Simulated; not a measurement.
# SrAs3Al2, r2SCAN: a self-consistent calculation at fixed positions

Program: an electronic-structure code (development build), plane waves with its own PAW datasets. The cell is a known structure type with other elements put in, at an estimated volume. It was generated, and needn't be a real material.

## Input

Lengths are in Å, energies in eV and positions fractional. Keys for the starting density, mixing and convergence are left out.

```yaml
crystal:
  lattice:
    - [5.998361, 0.0, 0.0]
    - [-2.99918, 5.194738, 0.0]
    - [0.0, 0.0, 4.124568]
  atoms:
    - { symbol: Sr, position: [0.0, 0.0, 0.0] }
    - { symbol: As, position: [0.5, 0.0, 0.5] }
    - { symbol: As, position: [0.5, 0.5, 0.5] }
    - { symbol: As, position: [0.0, 0.5, 0.5] }
    - { symbol: Al, position: [0.66667, 0.33333, 0.0] }
    - { symbol: Al, position: [0.33333, 0.66667, 0.0] }
kpoints:
  mp_grid: { grid: [4, 4, 5], shift: [0.0, 0.0, 0.5] }
magnetization:
  spin_polarized: false
scf:
  occupations: { method: fermi_dirac }
  lower_state_search: "off"
hamiltonian:
  pseudopotentials: { kind: paw }
  xc: r2scan
basis:
  ecutwfc: 500
```

## Result

- Free energy: -19230.1597 eV per cell, -3205.0266 eV per atom (its zero depends on the PAW datasets)
- Energy extrapolated to zero smearing: -19230.0755 eV per cell
- Valence electrons: 61
- k-points at the start of the run: 12
- Spin: not polarised

Electrons near each atom are the smooth valence density's integral over a sphere (radii in Å: Sr 1.40, As 1.40, Al 1.40). The spheres may overlap, only waves up to 11 Å⁻¹ are summed, and the values aren't ionic charges.

| Atom | Electrons |
|---|---|
| Sr 1 | 8.01 |
| As 2 | 14.06 |
| As 3 | 14.06 |
| As 4 | 14.06 |
| Al 5 | 2.09 |
| Al 6 | 2.09 |

Long-wave Fourier components of the smooth valence density, as its integral over the cell times exp(-iG·r), in electrons:

| h k l | d, Å | Re | Im |
|---|---|---|---|
| 0 1 0 | 5.195 | -7.45 | 0.00 |
| 1 0 0 | 5.195 | -7.45 | 0.00 |
| 1 -1 0 | 5.195 | -7.45 | 0.00 |
| 0 0 1 | 4.125 | -27.0 | 0.00 |
| 0 1 1 | 3.230 | 14.9 | 0.00 |
| 0 1 -1 | 3.230 | 14.9 | 0.00 |
| 1 0 1 | 3.230 | 14.9 | 0.00 |
| 1 0 -1 | 3.230 | 14.9 | 0.00 |
| 1 -1 1 | 3.230 | 14.9 | 0.00 |
| 1 -1 -1 | 3.230 | 14.9 | 0.00 |
| 1 1 0 | 2.999 | -4.70 | 0.00 |
| 1 -2 0 | 2.999 | -4.70 | 0.00 |
| 2 -1 0 | 2.999 | -4.70 | 0.00 |
| 0 2 0 | 2.597 | 30.8 | 0.00 |

This state isn't known to be the ground state.
